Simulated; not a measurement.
# YCo2Si2, PBE: a self-consistent calculation at fixed positions

Program: an electronic-structure code (development build), plane waves with its own PAW datasets. The cell is a known structure type with other elements put in, then strained and with its atoms displaced. It was generated, and needn't be a real material.

## Input

Lengths are in Å, energies in eV and positions fractional. Keys for the starting density, mixing and convergence are left out.

```yaml
crystal:
  lattice:
    - [-0.025577, 4.088128, -0.004796]
    - [4.013913, -0.025577, -0.018708]
    - [2.017045, 2.03714, -4.984133]
  atoms:
    - { symbol: "Y", position: [0.924458, 0.925972, 0.05061] }
    - { symbol: Co, position: [0.727846, 0.181898, 0.512741] }
    - { symbol: Co, position: [0.29678, 0.74322, 0.526603] }
    - { symbol: Si, position: [0.327467, 0.393567, 0.258441] }
    - { symbol: Si, position: [0.614191, 0.683004, 0.730319] }
kpoints:
  mp_grid: { grid: [5, 5, 4], shift: [0.0, 0.0, 0.0] }
magnetization:
  spin_polarized: false
scf:
  occupations: { method: gaussian, width: 0.0108 }
  lower_state_search: "off"
hamiltonian:
  pseudopotentials: { kind: paw }
  xc: pbe
basis:
  ecutwfc: 420
```

## Result

- Free energy: -15374.0934 eV per cell, -3074.8187 eV per atom (its zero depends on the PAW datasets)
- Energy extrapolated to zero smearing: -15374.0932 eV per cell
- Valence electrons: 53
- k-points at the start of the run: 51
- Spin: not polarised

Electrons near each atom are the smooth valence density's integral over a sphere (radii in Å: Y 1.40, Co 1.39, Si 1.40). The spheres may overlap, only waves up to 11 Å⁻¹ are summed, and the values aren't ionic charges.

| Atom | Electrons |
|---|---|
| Y 1 | 8.85 |
| Co 2 | 17.15 |
| Co 3 | 17.03 |
| Si 4 | 3.55 |
| Si 5 | 4.51 |

Long-wave Fourier components of the smooth valence density, as its integral over the cell times exp(-iG·r), in electrons:

| h k l | d, Å | Re | Im |
|---|---|---|---|
| 0 0 1 | 4.972 | -22.8 | 1.19 |
| 1 0 1 | 3.784 | 11.1 | -1.00 |
| 1 0 0 | 3.778 | -2.38 | 3.13 |
| 0 1 1 | 3.734 | -2.61 | 0.79 |
| 0 1 0 | 3.710 | 8.94 | 4.74 |
| 1 -1 0 | 2.882 | -16.8 | 8.63 |
| 1 1 1 | 2.846 | -16.3 | 2.03 |
| 1 0 2 | 2.578 | -1.40 | 1.85 |
| 1 0 -1 | 2.572 | 8.05 | 3.41 |
| 0 1 2 | 2.567 | 11.5 | -0.98 |
| 0 1 -1 | 2.544 | 0.68 | 1.42 |
| 1 -1 -1 | 2.499 | 26.1 | -3.09 |
| 1 -1 1 | 2.488 | 24.1 | -10.9 |
| 0 0 2 | 2.486 | 23.9 | -8.07 |

This state isn't known to be the ground state.
